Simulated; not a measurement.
# SbMgSr2, a composed functional: a self-consistent calculation at fixed positions

Program: an electronic-structure code (development build), plane waves with its own PAW datasets. The system is an isolated atom, molecule or cluster in a periodic box.

## Input

Lengths are in Å, energies in eV and positions fractional. Keys for the starting density, mixing and convergence are left out.

```yaml
crystal:
  lattice:
    - [14.094818, 0.0, 0.0]
    - [0.0, 14.094818, 0.0]
    - [0.0, 0.0, 14.094818]
  atoms:
    - { symbol: Sb, position: [0.5, 0.5, 0.5] }
    - { symbol: Mg, position: [0.336571815, 0.594355321, 0.437772803] }
    - { symbol: Sr, position: [0.336588155, 0.40567298, 0.639970361] }
    - { symbol: Sr, position: [0.49998366, 0.68868234, 0.639970361] }
kpoints:
  mp_grid: { grid: [1, 1, 1], shift: [0.0, 0.0, 0.0] }
magnetization:
  spin_polarized: true
scf:
  occupations: { method: fermi_dirac, width: 0.0512 }
hamiltonian:
  pseudopotentials: { kind: paw }
  xc: { exchange: { pbe: 0.73, rpw86: 0.27 }, correlation: vwn5 }
basis:
  ecutwfc: 420
```

## Result

- Free energy: -15689.7281 eV per cell, -3922.4320 eV per atom (its zero depends on the PAW datasets)
- Energy extrapolated to zero smearing: -15689.6974 eV per cell
- Valence electrons: 45
- k-points at the start of the run: 1
- Spin: collinear
- Total spin moment of the cell: about 0.9 μB

Electrons near each atom are the smooth valence density's integral over a sphere (radii in Å: Sb 1.40, Mg 1.40, Sr 1.40). The spheres may overlap, only waves up to 11 Å⁻¹ are summed, and the values aren't ionic charges. The spin moments are the program's own, from other spheres that don't overlap.

| Atom | Electrons | Spin moment, μB |
|---|---|---|
| Sb 1 | 13.08 | 0.11 |
| Mg 2 | 8.77 | 0.10 |
| Sr 3 | 7.93 | 0.02 |
| Sr 4 | 7.93 | 0.02 |

Long-wave Fourier components of the smooth valence density, as its integral over the cell times exp(-iG·r), in electrons:

| h k l | d, Å | Re | Im |
|---|---|---|---|
| 0 0 1 | 14.095 | -35.8 | 10.5 |
| 0 1 0 | 14.095 | -34.3 | 8.91 |
| 1 0 0 | 14.095 | -34.1 | -16.3 |
| 0 1 1 | 9.966 | 28.1 | -12.3 |
| 0 1 -1 | 9.966 | 29.1 | -1.76 |
| 1 0 1 | 9.966 | 30.4 | 3.89 |
| 1 0 -1 | 9.966 | 24.8 | 20.8 |
| 1 1 0 | 9.966 | 26.2 | 4.70 |
| 1 -1 0 | 9.966 | 25.3 | 21.4 |
| 1 1 1 | 8.138 | -22.8 | -4.97 |
| 1 1 -1 | 8.138 | -24.7 | -3.12 |
| 1 -1 1 | 8.138 | -25.8 | -7.28 |
| 1 -1 -1 | 8.138 | -15.2 | -24.3 |
| 0 0 2 | 7.047 | 17.2 | -9.48 |

This state isn't known to be the ground state.
